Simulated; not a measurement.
# Ni2CeCl6, PBE: a self-consistent calculation at fixed positions

Program: an electronic-structure code (development build), plane waves with its own PAW datasets. The cell matches entry 7121821 of the Crystallography Open Database, at 1.037 times its volume per atom.

## Input

Lengths are in Å, energies in eV and positions fractional. Keys for the starting density, mixing and convergence are left out.

```yaml
crystal:
  lattice:
    - [0.0, 5.13153441, 5.13153441]
    - [5.13153441, 0.0, 5.13153441]
    - [5.13153441, 5.13153441, 0.0]
  atoms:
    - { symbol: Ni, position: [0.25, 0.25, 0.25], spin: 2.0 }
    - { symbol: Ni, position: [0.75, 0.75, 0.75], spin: -2.0 }
    - { symbol: Ce, position: [0.5, 0.5, 0.5], spin: 1.0 }
    - { symbol: Cl, position: [0.2863, 0.7137, 0.2863] }
    - { symbol: Cl, position: [0.2863, 0.7137, 0.7137] }
    - { symbol: Cl, position: [0.7137, 0.2863, 0.7137] }
    - { symbol: Cl, position: [0.7137, 0.2863, 0.2863] }
    - { symbol: Cl, position: [0.2863, 0.2863, 0.7137] }
    - { symbol: Cl, position: [0.7137, 0.7137, 0.2863] }
kpoints:
  mp_grid: { grid: [3, 3, 3], shift: [0.0, 0.0, 0.0] }
magnetization:
  spin_polarized: true
scf:
  occupations: { method: fermi_dirac }
hamiltonian:
  pseudopotentials: { kind: paw }
  xc: pbe
total_charge: -1
basis:
  ecutwfc: 420
```

## Result

- Free energy: -24723.0294 eV per cell, -2747.0033 eV per atom (its zero depends on the PAW datasets)
- Energy extrapolated to zero smearing: -24722.8313 eV per cell
- Valence electrons: 91
- k-points at the start of the run: 14 (the crystal's symmetry wasn't imposed)
- Spin: collinear
- Total spin moment of the cell: about 0.0 μB

Electrons near each atom are the smooth valence density's integral over a sphere (radii in Å: Ni 1.38, Ce 1.40, Cl 1.28). The spheres may overlap, only waves up to 11 Å⁻¹ are summed, and the values aren't ionic charges. The spin moments are the program's own, from other spheres that don't overlap.

| Atom | Electrons | Spin moment, μB |
|---|---|---|
| Ni 1 | 16.70 | 1.39 |
| Ni 2 | 16.70 | -1.39 |
| Ce 3 | 11.10 | 0.00 |
| Cl 4 | 6.50 | 0.00 |
| Cl 5 | 6.50 | 0.00 |
| Cl 6 | 6.50 | 0.00 |
| Cl 7 | 6.50 | 0.00 |
| Cl 8 | 6.50 | 0.00 |
| Cl 9 | 6.50 | 0.00 |

Long-wave Fourier components of the smooth valence density, as its integral over the cell times exp(-iG·r), in electrons:

| h k l | d, Å | Re | Im |
|---|---|---|---|
| 0 0 1 | 5.925 | -17.2 | 0.00 |
| 0 1 0 | 5.925 | -17.2 | 0.00 |
| 1 0 0 | 5.925 | -17.2 | 0.00 |
| 1 1 1 | 5.925 | -17.2 | 0.00 |
| 0 1 1 | 5.131 | -11.1 | 0.00 |
| 1 0 1 | 5.131 | -11.1 | 0.00 |
| 1 1 0 | 5.131 | -11.1 | 0.00 |
| 0 1 -1 | 3.628 | 28.4 | 0.00 |
| 1 0 -1 | 3.628 | 28.4 | 0.00 |
| 1 1 2 | 3.628 | 28.4 | 0.00 |
| 1 2 1 | 3.628 | 28.4 | 0.00 |
| 1 -1 0 | 3.628 | 28.4 | 0.00 |
| 2 1 1 | 3.628 | 28.4 | 0.00 |
| 0 1 2 | 3.094 | -3.61 | 0.00 |

This state isn't known to be the ground state. An open f shell has many self-consistent states, and a run often ends in a higher one.
